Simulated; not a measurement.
# I2Cl4Cs2Ru, PBE with spin-orbit coupling: a self-consistent calculation at fixed positions

Program: an electronic-structure code (development build), plane waves with its own PAW datasets. The cell is a known structure type with other elements put in, at an estimated volume. It was generated, and needn't be a real material.

## Input

Lengths are in Å, energies in eV and positions fractional. Keys for the starting density, mixing and convergence are left out.

```yaml
crystal:
  lattice:
    - [-4.077363, 4.077363, 4.500039]
    - [4.077363, -4.077363, 4.500039]
    - [4.077363, 4.077363, -4.500039]
  atoms:
    - { symbol: I, position: [0.34743, 0.34743, 0.0] }
    - { symbol: I, position: [0.65257, 0.65257, 0.0] }
    - { symbol: Cl, position: [0.1997, 0.1997, 0.3994] }
    - { symbol: Cl, position: [0.1997, 0.8003, 0.0] }
    - { symbol: Cl, position: [0.8003, 0.8003, 0.6006] }
    - { symbol: Cl, position: [0.8003, 0.1997, 0.0] }
    - { symbol: Cs, position: [0.75, 0.25, 0.5] }
    - { symbol: Cs, position: [0.25, 0.75, 0.5] }
    - { symbol: Ru, position: [0.0, 0.0, 0.0] }
kpoints:
  mp_grid: { grid: [3, 3, 3], shift: [0.0, 0.0, 0.0] }
magnetization:
  noncollinear: true
  spin_orbit: true
scf:
  occupations: { method: fermi_dirac }
hamiltonian:
  pseudopotentials: { kind: paw_fr }
  xc: pbe
basis:
  ecutwfc: 420
```

## Result

- Free energy: -36588.9208 eV per cell, -4065.4356 eV per atom (its zero depends on the PAW datasets)
- Energy extrapolated to zero smearing: -36588.7675 eV per cell
- Valence electrons: 96
- k-points at the start of the run: 6
- Spin: spinor wavefunctions, with every site's spin moment under 0.01 μB

Electrons near each atom are the smooth valence density's integral over a sphere (radii in Å: I 1.40, Cl 1.28, Cs 1.40, Ru 1.40). The spheres may overlap, only waves up to 11 Å⁻¹ are summed, and the values aren't ionic charges.

| Atom | Electrons |
|---|---|
| I 1 | 15.06 |
| I 2 | 15.06 |
| Cl 3 | 6.26 |
| Cl 4 | 6.26 |
| Cl 5 | 6.26 |
| Cl 6 | 6.26 |
| Cs 7 | 6.68 |
| Cs 8 | 6.68 |
| Ru 9 | 15.11 |

Long-wave Fourier components of the smooth valence density, as its integral over the cell times exp(-iG·r), in electrons:

| h k l | d, Å | Re | Im |
|---|---|---|---|
| 0 1 0 | 6.043 | 4.42 | 0.00 |
| 0 1 -1 | 6.043 | 4.42 | 0.00 |
| 1 0 0 | 6.043 | 4.42 | 0.00 |
| 1 0 -1 | 6.043 | 4.42 | 0.00 |
| 0 0 1 | 5.766 | 32.1 | 0.00 |
| 1 -1 0 | 5.766 | 32.1 | 0.00 |
| 1 1 -1 | 4.500 | 13.6 | 0.00 |
| 1 -1 1 | 4.077 | 30.5 | 0.00 |
| 1 -1 -1 | 4.077 | 30.5 | 0.00 |
| 0 2 -1 | 3.548 | 12.7 | 0.00 |
| 1 1 0 | 3.548 | 12.7 | 0.00 |
| 1 1 -2 | 3.548 | 12.7 | 0.00 |
| 2 0 -1 | 3.548 | 12.7 | 0.00 |
| 0 1 1 | 3.380 | -6.32 | 0.00 |

A later search on this cell and these settings reached a state 24 meV per atom lower, so the state above isn't the ground state.
